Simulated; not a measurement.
# Bi4Cl8, revPBE: a self-consistent calculation at fixed positions

Program: an electronic-structure code (development build), plane waves with its own PAW datasets. The cell is disordered. It was generated, and needn't be a real material.

## Input

Lengths are in Å, energies in eV and positions fractional. Keys for the starting density, mixing and convergence are left out.

```yaml
crystal:
  lattice:
    - [7.513228, -0.067453, 0.494179]
    - [0.661137, 6.848951, 0.653921]
    - [1.259471, 1.238961, 7.881326]
  atoms:
    - { symbol: Bi, position: [0.930788, 0.809368, 0.619728] }
    - { symbol: Bi, position: [0.055271, 0.331883, 0.502575] }
    - { symbol: Bi, position: [0.433497, 0.453813, 0.134762] }
    - { symbol: Bi, position: [0.36988, 0.553756, 0.682742] }
    - { symbol: Cl, position: [0.76328, 0.66544, 0.320429] }
    - { symbol: Cl, position: [0.638416, 0.249576, 0.469814] }
    - { symbol: Cl, position: [0.521318, 0.889718, 0.846377] }
    - { symbol: Cl, position: [0.825763, 0.095044, 0.164813] }
    - { symbol: Cl, position: [0.139797, 0.048861, 0.881515] }
    - { symbol: Cl, position: [0.377958, 0.996987, 0.401964] }
    - { symbol: Cl, position: [0.703078, 0.261046, 0.830794] }
    - { symbol: Cl, position: [0.962047, 0.507552, 0.016591] }
kpoints:
  mp_grid: { grid: [3, 3, 3], shift: [0.5, 0.5, 0.5] }
magnetization:
  spin_polarized: false
scf:
  occupations: { method: gaussian, width: 0.0122 }
  lower_state_search: "off"
hamiltonian:
  pseudopotentials: { kind: paw }
  xc: revpbe
basis:
  ecutwfc: 420
```

## Result

- Free energy: -58286.7885 eV per cell, -4857.2324 eV per atom (its zero depends on the PAW datasets)
- Energy extrapolated to zero smearing: -58286.7870 eV per cell
- Valence electrons: 116
- k-points at the start of the run: 14
- Spin: not polarised

Electrons near each atom are the smooth valence density's integral over a sphere (radii in Å: Bi 1.40, Cl 1.28). The spheres may overlap, only waves up to 11 Å⁻¹ are summed, and the values aren't ionic charges.

| Atom | Electrons |
|---|---|
| Bi 1 | 12.42 |
| Bi 2 | 12.47 |
| Bi 3 | 12.42 |
| Bi 4 | 12.43 |
| Cl 5 | 6.03 |
| Cl 6 | 6.05 |
| Cl 7 | 6.03 |
| Cl 8 | 5.98 |
| Cl 9 | 6.03 |
| Cl 10 | 6.07 |
| Cl 11 | 6.06 |
| Cl 12 | 6.03 |

Long-wave Fourier components of the smooth valence density, as its integral over the cell times exp(-iG·r), in electrons:

| h k l | d, Å | Re | Im |
|---|---|---|---|
| 0 0 1 | 7.640 | -12.6 | 9.70 |
| 1 0 0 | 7.343 | 0.22 | 2.06 |
| 0 1 0 | 6.671 | -13.5 | -6.68 |
| 1 0 1 | 5.926 | -3.72 | 5.64 |
| 0 1 1 | 5.778 | -10.3 | 2.51 |
| 1 1 0 | 5.035 | 6.82 | 8.53 |
| 1 1 1 | 5.017 | 6.84 | 4.77 |
| 1 -1 0 | 4.846 | 7.89 | 7.58 |
| 1 0 -1 | 4.829 | -16.0 | -3.02 |
| 0 1 -1 | 4.506 | 8.09 | -4.78 |
| 1 -1 -1 | 4.179 | 3.78 | 2.16 |
| 1 -1 1 | 4.011 | -3.18 | -3.11 |
| 0 0 2 | 3.820 | 4.33 | -9.12 |
| 0 1 2 | 3.735 | 5.68 | 6.31 |

This state isn't known to be the ground state.
